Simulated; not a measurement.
# Cs2Lu2Cd2Te6, r2SCAN: a self-consistent calculation at fixed positions

Program: an electronic-structure code (development build), plane waves with its own PAW datasets. The cell is a slab in vacuum. It was generated, and needn't be a real material.

## Input

Lengths are in Å, energies in eV and positions fractional. Keys for the starting density, mixing and convergence are left out.

```yaml
crystal:
  lattice:
    - [8.533758, 0.0, 0.0]
    - [1.105338, -4.206558, 0.0]
    - [0.0, 0.0, 21.208977]
  atoms:
    - { symbol: Cs, position: [0.505144, 0.74254, 0.213626] }
    - { symbol: Cs, position: [0.496027, 0.242814, 0.48515] }
    - { symbol: Lu, position: [0.996171, 0.998365, 0.348598] }
    - { symbol: Lu, position: [0.991552, 0.991172, 0.078571] }
    - { symbol: Cd, position: [0.081894, 0.46322, 0.216897] }
    - { symbol: Cd, position: [0.924793, 0.533707, 0.484708] }
    - { symbol: Te, position: [0.242252, 0.40058, 0.321633] }
    - { symbol: Te, position: [0.758082, 0.616888, 0.051926] }
    - { symbol: Te, position: [0.765338, 0.616431, 0.369851] }
    - { symbol: Te, position: [0.23037, 0.390694, 0.097925] }
    - { symbol: Te, position: [0.889939, 0.046669, 0.209509] }
    - { symbol: Te, position: [0.128879, 0.930315, 0.481997] }
kpoints:
  mp_grid: { grid: [2, 4, 1], shift: [0.5, 0.0, 0.0] }
magnetization:
  spin_polarized: false
scf:
  occupations: { method: methfessel_paxton, width: 0.0545 }
  lower_state_search: "off"
hamiltonian:
  pseudopotentials: { kind: paw }
  xc: r2scan
basis:
  ecutwfc: 500
```

## Result

- Free energy: -99375.9844 eV per cell, -8281.3320 eV per atom (its zero depends on the PAW datasets)
- Energy extrapolated to zero smearing: -99375.9827 eV per cell
- Valence electrons: 204
- k-points at the start of the run: 4
- Spin: not polarised

Electrons near each atom are the smooth valence density's integral over a sphere (radii in Å: Cs 1.40, Lu 1.40, Cd 1.40, Te 1.40). The spheres may overlap, only waves up to 11 Å⁻¹ are summed, and the values aren't ionic charges.

| Atom | Electrons |
|---|---|
| Cs 1 | 6.69 |
| Cs 2 | 6.68 |
| Lu 3 | 22.81 |
| Lu 4 | 22.80 |
| Cd 5 | 18.94 |
| Cd 6 | 18.76 |
| Te 7 | 14.29 |
| Te 8 | 14.15 |
| Te 9 | 14.25 |
| Te 10 | 14.22 |
| Te 11 | 14.32 |
| Te 12 | 14.22 |

Long-wave Fourier components of the smooth valence density, as its integral over the cell times exp(-iG·r), in electrons:

| h k l | d, Å | Re | Im |
|---|---|---|---|
| 0 0 1 | 21.209 | -16.3 | -120 |
| 0 0 2 | 10.604 | 15.7 | -3.87 |
| 1 0 0 | 8.254 | 91.0 | -0.04 |
| 1 0 1 | 7.692 | -12.4 | -52.1 |
| 1 0 -1 | 7.692 | -1.83 | 56.4 |
| 0 0 3 | 7.070 | -9.81 | -42.4 |
| 1 0 2 | 6.513 | 0.98 | 10.6 |
| 1 0 -2 | 6.513 | 12.0 | 15.5 |
| 1 0 3 | 5.369 | 4.99 | -11.5 |
| 1 0 -3 | 5.369 | -16.4 | 30.8 |
| 0 0 4 | 5.302 | 7.23 | -25.6 |
| 1 0 4 | 4.461 | -3.65 | -11.8 |
| 1 0 -4 | 4.461 | 5.91 | 12.2 |
| 0 0 5 | 4.242 | -30.9 | -17.7 |

This state isn't known to be the ground state.
